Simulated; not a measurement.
# Br2Sb4Sr2Bi2, HSE06: a self-consistent calculation at fixed positions

Program: an electronic-structure code (development build), plane waves with its own PAW datasets. The cell is a known structure type with other elements put in, at an estimated volume. It was generated, and needn't be a real material.

## Input

Lengths are in Å, energies in eV and positions fractional. Keys for the starting density, mixing and convergence are left out.

```yaml
crystal:
  lattice:
    - [6.306782, 0.0, 0.0]
    - [3.153391, -7.267894, 0.0]
    - [0.0, 0.0, -6.160719]
  atoms:
    - { symbol: Br, position: [0.7445, 0.511, 0.75] }
    - { symbol: Br, position: [0.2555, 0.489, 0.25] }
    - { symbol: Sb, position: [0.247, 0.0, 0.0] }
    - { symbol: Sb, position: [0.753, 0.0, 0.5] }
    - { symbol: Sb, position: [0.753, 0.0, 0.0] }
    - { symbol: Sb, position: [0.247, 0.0, 0.5] }
    - { symbol: Sr, position: [0.405, 0.19, 0.75] }
    - { symbol: Sr, position: [0.595, 0.81, 0.25] }
    - { symbol: Bi, position: [0.0739, 0.8522, 0.75] }
    - { symbol: Bi, position: [0.9261, 0.1478, 0.25] }
kpoints:
  mp_grid: { grid: [2, 2, 2], shift: [0, 0, 0] }
magnetization:
  spin_polarized: false
scf:
  occupations: { method: cold, width: 0.0156 }
hamiltonian:
  pseudopotentials: { kind: paw }
  xc: hse06
basis:
  ecutwfc: 420
```

## Result

The hybrid ran on the mesh above. Its free energy and density were then corrected to a 3×3×3 mesh, by adding the change that a PBE run showed between the two meshes.

- Free energy: -63401.0347 eV per cell, -6340.1035 eV per atom (its zero depends on the PAW datasets)
- Valence electrons: 124
- k-points at the start of the run: 6
- Spin: not polarised

Electrons near each atom are the smooth valence density's integral over a sphere (radii in Å: Br 1.40, Sb 1.40, Sr 1.40, Bi 1.40). The spheres may overlap, only waves up to 11 Å⁻¹ are summed, and the values aren't ionic charges.

| Atom | Electrons |
|---|---|
| Br 1 | 6.04 |
| Br 2 | 6.04 |
| Sb 3 | 13.90 |
| Sb 4 | 13.90 |
| Sb 5 | 13.90 |
| Sb 6 | 13.90 |
| Sr 7 | 8.59 |
| Sr 8 | 8.59 |
| Bi 9 | 13.58 |
| Bi 10 | 13.58 |

Long-wave Fourier components of the smooth valence density, as its integral over the cell times exp(-iG·r), in electrons:

| h k l | d, Å | Re | Im |
|---|---|---|---|
| 0 1 0 | 7.268 | 63.5 | 0.00 |
| 1 0 0 | 5.786 | 9.56 | 0.00 |
| 1 1 0 | 5.786 | 9.56 | 0.00 |
| 0 1 1 | 4.699 | -5.70 | 0.00 |
| 0 1 -1 | 4.699 | 5.70 | 0.00 |
| 1 0 1 | 4.217 | 7.27 | 0.00 |
| 1 0 -1 | 4.217 | -7.27 | 0.00 |
| 1 1 1 | 4.217 | -7.27 | 0.00 |
| 1 1 -1 | 4.217 | 7.27 | 0.00 |
| 1 2 0 | 3.842 | 7.44 | 0.00 |
| 1 -1 0 | 3.842 | 7.44 | 0.00 |
| 0 2 0 | 3.634 | 35.3 | 0.00 |
| 1 2 1 | 3.260 | -33.6 | 0.00 |
| 1 2 -1 | 3.260 | 33.6 | 0.00 |

This state isn't known to be the ground state.
